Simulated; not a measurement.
# GaTm, r2SCAN +U: a self-consistent calculation at fixed positions

Program: an electronic-structure code (development build), plane waves with its own PAW datasets. The cell is a known structure type with other elements put in, then strained and with its atoms displaced. It was generated, and needn't be a real material.

## Input

Lengths are in Å, energies in eV and positions fractional. Keys for the starting density, mixing and convergence are left out.

```yaml
crystal:
  lattice:
    - [0.000693, 2.859118, 2.871837]
    - [2.831805, -0.002418, 2.874948]
    - [2.861798, 2.892221, -0.032411]
  atoms:
    - { symbol: Ga, position: [0.07309, 0.878886, 0.020903] }
    - { symbol: Tm, position: [0.467557, 0.501815, 0.519907] }
kpoints:
  mp_grid: { grid: [5, 5, 5], shift: [0.5, 0.0, 0.5] }
magnetization:
  spin_polarized: false
scf:
  occupations: { method: gaussian, width: 0.0244 }
hamiltonian:
  pseudopotentials: { kind: paw }
  xc: r2scan
  hubbard:
    projectors: all-electron-ortho-atomic
    sites: [{ species: Tm, l: f, u: 6.45, j: 0.56 }]
basis:
  ecutwfc: 500
```

## Result

- Free energy: -16709.9628 eV per cell, -8354.9814 eV per atom (its zero depends on the PAW datasets)
- Energy extrapolated to zero smearing: -16709.9621 eV per cell
- Valence electrons: 36
- k-points at the start of the run: 63
- Spin: not polarised

Electrons near each atom are the smooth valence density's integral over a sphere (radii in Å: Ga 1.40, Tm 1.40). The spheres may overlap, only waves up to 11 Å⁻¹ are summed, and the values aren't ionic charges.

| Atom | Electrons |
|---|---|
| Ga 1 | 12.17 |
| Tm 2 | 20.92 |

Eigenvalues of the Hubbard occupation matrices (for one spin):

- Tm 2 4f: 0.28 1.00 1.00 1.00 1.00 1.00 1.00

Long-wave Fourier components of the smooth valence density, as its integral over the cell times exp(-iG·r), in electrons:

| h k l | d, Å | Re | Im |
|---|---|---|---|
| 0 0 1 | 3.352 | -7.01 | 0.82 |
| 0 1 0 | 3.305 | -9.65 | 6.84 |
| 1 1 1 | 3.302 | -7.08 | 0.52 |
| 1 0 0 | 3.301 | -7.64 | -7.64 |
| 1 1 0 | 2.889 | 23.5 | 5.57 |
| 1 0 1 | 2.877 | 22.6 | -3.78 |
| 0 1 1 | 2.846 | 22.1 | 3.17 |
| 0 1 -1 | 2.051 | 16.3 | 6.80 |
| 1 0 -1 | 2.038 | 17.8 | 1.60 |
| 1 1 2 | 2.034 | 18.8 | -0.41 |
| 2 1 1 | 2.026 | 18.1 | 1.18 |
| 1 2 1 | 2.018 | 15.9 | 6.24 |
| 1 -1 0 | 2.013 | 13.8 | -4.01 |
| 1 1 -1 | 1.752 | -3.98 | -0.56 |

This state isn't known to be the ground state.
